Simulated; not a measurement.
# CuNiAg2Se2, PBE +U: a self-consistent calculation at fixed positions

Program: an electronic-structure code (development build), plane waves with its own PAW datasets. The cell is a crystal's, with a point defect. It was generated, and needn't be a real material.

## Input

Lengths are in Å, energies in eV and positions fractional. Keys for the starting density, mixing and convergence are left out.

```yaml
crystal:
  lattice:
    - [4.102797, 0.001393, 0.018642]
    - [0.001381, 4.087961, -0.004387]
    - [0.028656, -0.006801, 6.344021]
  atoms:
    - { symbol: Cu, position: [0.252101, 0.745643, 0.104263], spin: 1, spin_axis: [0.04151, -0.92768, 0.37106] }
    - { symbol: Ni, position: [0.744333, 0.234228, 0.902564], spin: 2, spin_axis: [-0.56804, -0.47559, -0.67167] }
    - { symbol: Ag, position: [0.236314, 0.27184, 0.457978] }
    - { symbol: Ag, position: [0.748308, 0.754639, 0.548394] }
    - { symbol: Se, position: [0.264162, 0.252965, 0.869701] }
    - { symbol: Se, position: [0.769154, 0.74888, 0.1323] }
kpoints:
  mp_grid: { grid: [5, 5, 3], shift: [0.5, 0.5, 0.0] }
magnetization:
  noncollinear: true
  spin_orbit: false
scf:
  occupations: { method: fermi_dirac, width: 0.0309 }
hamiltonian:
  pseudopotentials: { kind: paw }
  xc: pbe
  hubbard:
    projectors: all-electron-ortho-atomic
    sites: [{ species: Ni, l: d, u_eff: 2.29 }]
total_charge: 1
basis:
  ecutwfc: 420
```

## Result

- Free energy: -38593.3915 eV per cell, -6432.2319 eV per atom (its zero depends on the PAW datasets)
- Energy extrapolated to zero smearing: -38593.3848 eV per cell
- Valence electrons: 106
- k-points at the start of the run: 75
- Spin: spinor wavefunctions
- Total spin moment of the cell: about (-0.2, -0.1, -0.2) μB

Electrons near each atom are the smooth valence density's integral over a sphere (radii in Å: Cu 1.40, Ni 1.38, Ag 1.40, Se 1.40). The spheres may overlap, only waves up to 11 Å⁻¹ are summed, and the values aren't ionic charges. The spin moments are the program's own, under a smooth weight round each atom that overlaps its neighbours', so an atom can show some of a neighbour's spin and they needn't add up to the total.

| Atom | Electrons | Spin moment (x, y, z), μB |
|---|---|---|
| Cu 1 | 19.26 | -0.01, -0.01, -0.01 |
| Ni 2 | 18.26 | -0.09, -0.08, -0.11 |
| Ag 3 | 17.84 | 0.00, 0.00, 0.00 |
| Ag 4 | 17.84 | 0.00, 0.00, 0.00 |
| Se 5 | 15.53 | -0.02, -0.02, -0.03 |
| Se 6 | 15.53 | -0.01, -0.01, -0.02 |

Eigenvalues of the Hubbard occupation matrices (spin and orbital together):

- Ni 2 3d: 0.69 0.80 0.86 0.88 0.93 0.94 0.94 0.95 0.97 0.97

Long-wave Fourier components of the smooth valence density, as its integral over the cell times exp(-iG·r), in electrons:

| h k l | d, Å | Re | Im |
|---|---|---|---|
| 0 0 1 | 6.344 | 14.4 | -0.61 |
| 1 0 0 | 4.103 | 0.77 | -0.89 |
| 0 1 0 | 4.088 | -0.88 | 1.13 |
| 1 0 1 | 3.459 | -9.56 | -2.73 |
| 0 1 -1 | 3.440 | -25.1 | -1.27 |
| 0 1 1 | 3.433 | 29.2 | 1.93 |
| 1 0 -1 | 3.431 | 6.83 | 1.95 |
| 0 0 2 | 3.172 | 28.9 | -2.09 |
| 1 1 0 | 2.897 | -18.0 | 5.25 |
| 1 -1 0 | 2.895 | 17.6 | 2.53 |
| 1 -1 1 | 2.642 | -29.5 | -1.66 |
| 1 1 1 | 2.640 | 28.9 | 0.90 |
| 1 1 -1 | 2.630 | 30.3 | 3.72 |
| 1 -1 -1 | 2.626 | -29.3 | -4.56 |

This state isn't known to be the ground state.
